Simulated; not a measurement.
# Bi4PtLaAu2, LDA: a self-consistent calculation at fixed positions

Program: an electronic-structure code (development build), plane waves with its own PAW datasets. The cell is a crystal's, with a point defect. It was generated, and needn't be a real material.

## Input

Lengths are in Å, energies in eV and positions fractional. Keys for the starting density, mixing and convergence are left out.

```yaml
crystal:
  lattice:
    - [4.846943, -0.027198, 0.192293]
    - [-0.027198, 4.51088, 0.034637]
    - [0.413287, 0.074444, 9.665802]
  atoms:
    - { symbol: Bi, position: [0.230453, 0.22162, 0.803836] }
    - { symbol: Bi, position: [0.721703, 0.79101, 0.209776] }
    - { symbol: Pt, position: [0.830646, 0.783907, 0.733565] }
    - { symbol: La, position: [0.171418, 0.247466, 0.241712] }
    - { symbol: Bi, position: [0.766431, 0.283892, 0.501474] }
    - { symbol: Bi, position: [0.243459, 0.733935, 0.514526] }
    - { symbol: Au, position: [0.746659, 0.232902, 0.983352] }
    - { symbol: Au, position: [0.239109, 0.771831, 0.979214] }
kpoints:
  mp_grid: { grid: [4, 4, 2], shift: [0.5, 0.5, 0.0] }
magnetization:
  spin_polarized: false
scf:
  occupations: { method: fermi_dirac }
  lower_state_search: "off"
hamiltonian:
  pseudopotentials: { kind: paw }
  xc: lda
basis:
  ecutwfc: 420
```

## Result

- Free energy: -92394.9830 eV per cell, -11549.3729 eV per atom (its zero depends on the PAW datasets)
- Energy extrapolated to zero smearing: -92394.9202 eV per cell
- Valence electrons: 127
- k-points at the start of the run: 16
- Spin: not polarised

Electrons near each atom are the smooth valence density's integral over a sphere (radii in Å: Bi 1.40, Pt 1.40, La 1.40, Au 1.40). The spheres may overlap, only waves up to 11 Å⁻¹ are summed, and the values aren't ionic charges.

| Atom | Electrons |
|---|---|
| Bi 1 | 12.83 |
| Bi 2 | 12.91 |
| Pt 3 | 16.74 |
| La 4 | 8.26 |
| Bi 5 | 12.85 |
| Bi 6 | 12.86 |
| Au 7 | 17.75 |
| Au 8 | 17.80 |

Long-wave Fourier components of the smooth valence density, as its integral over the cell times exp(-iG·r), in electrons:

| h k l | d, Å | Re | Im |
|---|---|---|---|
| 0 0 1 | 9.641 | 14.9 | 12.5 |
| 1 0 0 | 4.834 | 12.3 | 6.60 |
| 0 0 2 | 4.820 | 12.6 | 2.81 |
| 0 1 0 | 4.510 | 8.16 | 7.31 |
| 1 0 1 | 4.471 | 2.19 | 4.59 |
| 1 0 -1 | 4.185 | -4.97 | -9.10 |
| 0 1 1 | 4.111 | 6.42 | -0.53 |
| 0 1 -1 | 4.060 | 8.92 | -4.96 |
| 1 0 2 | 3.563 | 5.23 | -6.60 |
| 0 1 2 | 3.320 | 6.75 | -7.34 |
| 1 -1 0 | 3.319 | -10.4 | -0.01 |
| 1 0 -2 | 3.281 | -15.9 | -6.71 |
| 1 1 0 | 3.277 | 12.3 | 2.92 |
| 0 1 -2 | 3.267 | -17.3 | -7.84 |

This state isn't known to be the ground state.
